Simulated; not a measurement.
# Si2LuPt2, a composed functional: a self-consistent calculation at fixed positions

Program: an electronic-structure code (development build), plane waves with its own PAW datasets. The cell matches entry 1538219 of the Crystallography Open Database, at 1.031 times its volume per atom.

## Input

Lengths are in Å, energies in eV and positions fractional. Keys for the starting density, mixing and convergence are left out.

```yaml
crystal:
  lattice:
    - [0.0, 4.136833, 0.0]
    - [4.136833, 0.0, 0.0]
    - [2.068416, 2.068416, -5.019869]
  atoms:
    - { symbol: Si, position: [0.37, 0.37, 0.26] }
    - { symbol: Si, position: [0.63, 0.63, 0.74] }
    - { symbol: Lu, position: [0.0, 0.0, 0.0] }
    - { symbol: Pt, position: [0.75, 0.25, 0.5] }
    - { symbol: Pt, position: [0.25, 0.75, 0.5] }
kpoints:
  mp_grid: { grid: [3, 3, 2], shift: [0, 0, 0] }
magnetization:
  spin_polarized: false
scf:
  occupations: { method: fermi_dirac }
hamiltonian:
  pseudopotentials: { kind: paw }
  xc:
    exchange: pbe
    correlation: pbe
    exx: { coeff: 0.358, omega: 0.147 }
basis:
  ecutwfc: 420
```

## Result

The hybrid ran on the mesh above. Its free energy and density were then corrected to a 5×5×4 mesh, by adding the change that a PBE run showed between the two meshes.

- Free energy: -41062.8229 eV per cell, -8212.5646 eV per atom (its zero depends on the PAW datasets)
- Valence electrons: 69
- k-points at the start of the run: 8
- Spin: not polarised

Electrons near each atom are the smooth valence density's integral over a sphere (radii in Å: Si 1.40, Lu 1.40, Pt 1.40). The spheres may overlap, only waves up to 11 Å⁻¹ are summed, and the values aren't ionic charges.

| Atom | Electrons |
|---|---|
| Si 1 | 3.88 |
| Si 2 | 3.88 |
| Lu 3 | 22.66 |
| Pt 4 | 17.42 |
| Pt 5 | 17.42 |

Long-wave Fourier components of the smooth valence density, as its integral over the cell times exp(-iG·r), in electrons:

| h k l | d, Å | Re | Im |
|---|---|---|---|
| 0 0 1 | 5.020 | -8.82 | 0.00 |
| 0 1 0 | 3.825 | 16.8 | 0.00 |
| 0 1 1 | 3.825 | 16.8 | 0.00 |
| 1 0 0 | 3.825 | 16.8 | 0.00 |
| 1 0 1 | 3.825 | 16.8 | 0.00 |
| 1 -1 0 | 2.925 | -2.58 | 0.00 |
| 1 1 1 | 2.925 | -2.57 | 0.00 |
| 0 1 2 | 2.602 | 16.6 | 0.00 |
| 1 0 2 | 2.602 | 16.6 | 0.00 |
| 0 1 -1 | 2.602 | 16.6 | 0.00 |
| 1 0 -1 | 2.602 | 16.6 | 0.00 |
| 1 1 0 | 2.527 | 33.3 | 0.00 |
| 1 1 2 | 2.527 | 33.3 | 0.00 |
| 1 -1 1 | 2.527 | 33.3 | 0.00 |

This state isn't known to be the ground state.
